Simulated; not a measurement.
# In7Pt2HoYb2, r2SCAN: a self-consistent calculation at fixed positions

Program: an electronic-structure code (development build), plane waves with its own PAW datasets. The cell is a crystal's, with a point defect. It was generated, and needn't be a real material.

## Input

Lengths are in Å, energies in eV and positions fractional. Keys for the starting density, mixing and convergence are left out.

```yaml
crystal:
  lattice:
    - [4.434297, -0.055038, -0.103369]
    - [2.31961, -8.388596, -0.060454]
    - [0.174786, -0.007965, -7.636761]
  atoms:
    - { symbol: In, position: [0.514064, 0.031664, 0.944657] }
    - { symbol: In, position: [0.518819, 0.018659, 0.502391] }
    - { symbol: Pt, position: [0.774224, 0.44198, 0.749329] }
    - { symbol: Pt, position: [0.223814, 0.547777, 0.26765] }
    - { symbol: Ho, position: [0.334652, 0.353247, 0.915923] }
    - { symbol: In, position: [0.682162, 0.642744, 0.4474] }
    - { symbol: In, position: [0.688969, 0.633496, 0.066374] }
    - { symbol: In, position: [0.35929, 0.344404, 0.534257] }
    - { symbol: Yb, position: [0.191309, 0.751677, 0.73031] }
    - { symbol: Yb, position: [0.869679, 0.26533, 0.205926] }
    - { symbol: In, position: [0.911875, 0.130971, 0.750099] }
    - { symbol: In, position: [0.10879, 0.833538, 0.245419] }
kpoints:
  mp_grid: { grid: [4, 2, 3], shift: [0.0, 0.0, 0.0] }
magnetization:
  spin_polarized: false
scf:
  occupations: { method: gaussian, width: 0.0228 }
  lower_state_search: standard
hamiltonian:
  pseudopotentials: { kind: paw }
  xc: r2scan
basis:
  ecutwfc: 500
```

## Result

- Free energy: -103299.9412 eV per cell, -8608.3284 eV per atom (its zero depends on the PAW datasets)
- Energy extrapolated to zero smearing: -103299.9351 eV per cell
- Valence electrons: 196
- k-points at the start of the run: 14
- Spin: not polarised

Electrons near each atom are the smooth valence density's integral over a sphere (radii in Å: In 1.40, Pt 1.40, Ho 1.40, Yb 1.40). The spheres may overlap, only waves up to 11 Å⁻¹ are summed, and the values aren't ionic charges.

| Atom | Electrons |
|---|---|
| In 1 | 11.63 |
| In 2 | 11.47 |
| Pt 3 | 17.19 |
| Pt 4 | 17.27 |
| Ho 5 | 19.27 |
| In 6 | 11.62 |
| In 7 | 11.56 |
| In 8 | 11.64 |
| Yb 9 | 21.98 |
| Yb 10 | 21.99 |
| In 11 | 11.73 |
| In 12 | 11.61 |

Long-wave Fourier components of the smooth valence density, as its integral over the cell times exp(-iG·r), in electrons:

| h k l | d, Å | Re | Im |
|---|---|---|---|
| 0 1 0 | 8.359 | -30.0 | -10.4 |
| 0 0 1 | 7.631 | 5.92 | 8.65 |
| 0 1 1 | 5.639 | -0.75 | -7.15 |
| 0 1 -1 | 5.632 | -5.66 | -20.1 |
| 1 1 0 | 4.308 | 17.8 | 5.48 |
| 1 0 0 | 4.256 | -1.13 | -6.81 |
| 0 2 0 | 4.180 | -14.7 | 4.04 |
| 1 1 1 | 3.826 | -4.78 | 1.61 |
| 0 0 2 | 3.815 | -32.6 | 2.16 |
| 1 0 1 | 3.789 | 10.2 | -8.94 |
| 1 1 -1 | 3.681 | 3.86 | -4.40 |
| 0 2 1 | 3.668 | -14.8 | 8.45 |
| 0 2 -1 | 3.664 | 6.32 | 2.58 |
| 1 0 -1 | 3.649 | -5.69 | 12.5 |

This state isn't known to be the ground state.
